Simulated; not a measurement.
# Dy2Si4, r2SCAN +U: a self-consistent calculation at fixed positions

Program: an electronic-structure code (development build), plane waves with its own PAW datasets. The cell is a known structure type with other elements put in, at an estimated volume. It was generated, and needn't be a real material.

## Input

Lengths are in Å, energies in eV and positions fractional. Keys for the starting density, mixing and convergence are left out.

```yaml
crystal:
  lattice:
    - [1.878888, 3.254328, 0.0]
    - [-3.757776, 6.508656, 0.0]
    - [0.0, 0.0, 4.388645]
  atoms:
    - { symbol: Dy, position: [0.0, 0.0, 0.0], spin: 5.0 }
    - { symbol: Dy, position: [0.0, 0.5, 0.0], spin: -5.0 }
    - { symbol: Si, position: [0.3333, 0.1667, 0.5] }
    - { symbol: Si, position: [0.3333, 0.6667, 0.5] }
    - { symbol: Si, position: [0.6666, 0.33335, 0.5] }
    - { symbol: Si, position: [0.6666, 0.83335, 0.5] }
kpoints:
  mp_grid: { grid: [6, 3, 4], shift: [0.0, 0.5, 0.5] }
magnetization:
  spin_polarized: true
scf:
  occupations: { method: cold, width: 0.1037 }
hamiltonian:
  pseudopotentials: { kind: paw }
  xc: r2scan
  hubbard:
    projectors: all-electron-ortho-atomic
    sites: [{ species: Dy, l: f, u_eff: 3.36 }]
basis:
  ecutwfc: 500
```

## Result

- Free energy: -23794.1824 eV per cell, -3965.6971 eV per atom (its zero depends on the PAW datasets)
- Energy extrapolated to zero smearing: -23794.1811 eV per cell
- Valence electrons: 56
- k-points at the start of the run: 20
- Spin: collinear
- Total spin moment of the cell: about 0.0 μB

Electrons near each atom are the smooth valence density's integral over a sphere (radii in Å: Dy 1.40, Si 1.40). The spheres may overlap, only waves up to 11 Å⁻¹ are summed, and the values aren't ionic charges. The spin moments are the program's own, from other spheres that don't overlap.

| Atom | Electrons | Spin moment, μB |
|---|---|---|
| Dy 1 | 17.79 | 5.01 |
| Dy 2 | 17.79 | -5.01 |
| Si 3 | 4.06 | 0.00 |
| Si 4 | 4.06 | 0.00 |
| Si 5 | 4.06 | 0.00 |
| Si 6 | 4.06 | 0.00 |

Long-wave Fourier components of the smooth valence density, as the integral over the cell of the density times exp(-iG·r), in electrons:

| h k l | d, Å | Re | Im |
|---|---|---|---|
| 0 0 1 | 4.389 | 22.1 | 0.00 |
| 0 2 0 | 3.254 | 23.7 | 0.00 |
| 1 0 0 | 3.254 | 23.6 | 0.00 |
| 1 2 0 | 3.254 | 23.7 | 0.00 |
| 0 2 1 | 2.614 | 23.8 | 0.00 |
| 0 2 -1 | 2.614 | 23.8 | 0.00 |
| 1 0 1 | 2.614 | 23.7 | 0.00 |
| 1 0 -1 | 2.614 | 23.7 | 0.00 |
| 1 2 1 | 2.614 | 23.7 | 0.00 |
| 1 2 -1 | 2.614 | 23.7 | 0.00 |
| 0 0 2 | 2.194 | 19.7 | 0.00 |
| 1 -2 0 | 1.879 | 15.4 | 0.00 |
| 1 4 0 | 1.879 | 15.4 | 0.00 |
| 2 2 0 | 1.879 | 15.3 | 0.00 |

This state isn't known to be the ground state. An open f shell has many self-consistent states, and a run often ends in a higher one.
